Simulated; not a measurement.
# Rb2I6Pt, BLYP: a self-consistent calculation at fixed positions

Program: an electronic-structure code (development build), plane waves with its own PAW datasets. The cell is disordered. It was generated, and needn't be a real material.

## Input

Lengths are in Å, energies in eV and positions fractional. Keys for the starting density, mixing and convergence are left out.

```yaml
crystal:
  lattice:
    - [7.891296, 0.48156, 0.030693]
    - [1.125679, 5.981723, -2.139335]
    - [0.001861, 0.032553, 8.002585]
  atoms:
    - { symbol: Rb, position: [0.8465, 0.409417, 0.291985] }
    - { symbol: Rb, position: [0.438424, 0.065108, 0.270154] }
    - { symbol: I, position: [0.207211, 0.464052, 0.707159] }
    - { symbol: I, position: [0.00678, 0.780663, 0.086361] }
    - { symbol: I, position: [0.824813, 0.426691, 0.812411] }
    - { symbol: I, position: [0.464456, 0.454218, 0.015738] }
    - { symbol: I, position: [0.142622, 0.050736, 0.862532] }
    - { symbol: I, position: [0.509606, 0.721589, 0.676715] }
    - { symbol: Pt, position: [0.204845, 0.704976, 0.416292] }
kpoints:
  mp_grid: { grid: [3, 3, 3], shift: [0.5, 0.5, 0.5] }
magnetization:
  spin_polarized: false
scf:
  occupations: { method: fermi_dirac }
  lower_state_search: "off"
hamiltonian:
  pseudopotentials: { kind: paw }
  xc: blyp
basis:
  ecutwfc: 420
```

## Result

- Free energy: -64292.8059 eV per cell, -7143.6451 eV per atom (its zero depends on the PAW datasets)
- Energy extrapolated to zero smearing: -64292.6954 eV per cell
- Valence electrons: 138
- k-points at the start of the run: 14
- Spin: not polarised

Electrons near each atom are the smooth valence density's integral over a sphere (radii in Å: Rb 1.40, I 1.40, Pt 1.40). The spheres may overlap, only waves up to 11 Å⁻¹ are summed, and the values aren't ionic charges.

| Atom | Electrons |
|---|---|
| Rb 1 | 7.44 |
| Rb 2 | 7.43 |
| I 3 | 15.04 |
| I 4 | 15.08 |
| I 5 | 15.01 |
| I 6 | 15.07 |
| I 7 | 15.05 |
| I 8 | 15.03 |
| Pt 9 | 16.59 |

Long-wave Fourier components of the smooth valence density, as the integral over the cell of the density times exp(-iG·r), in electrons:

| h k l | d, Å | Re | Im |
|---|---|---|---|
| 1 0 0 | 7.667 | 7.64 | -29.0 |
| 0 0 1 | 7.532 | 16.3 | 22.0 |
| 0 1 0 | 5.911 | -31.1 | 18.8 |
| 0 1 -1 | 5.673 | -6.03 | 1.36 |
| 1 0 1 | 5.622 | 11.9 | 6.89 |
| 1 1 0 | 5.356 | 21.4 | -6.57 |
| 1 0 -1 | 5.155 | 3.96 | 10.8 |
| 1 1 -1 | 4.981 | -19.8 | 6.11 |
| 1 -1 1 | 4.231 | 6.11 | -12.2 |
| 1 -1 0 | 4.210 | -5.35 | -9.27 |
| 0 1 1 | 4.035 | 8.92 | -26.0 |
| 1 1 1 | 3.933 | 33.6 | -1.96 |
| 2 0 0 | 3.833 | 5.85 | -3.65 |
| 0 1 -2 | 3.813 | -12.2 | 4.93 |

This state isn't known to be the ground state.
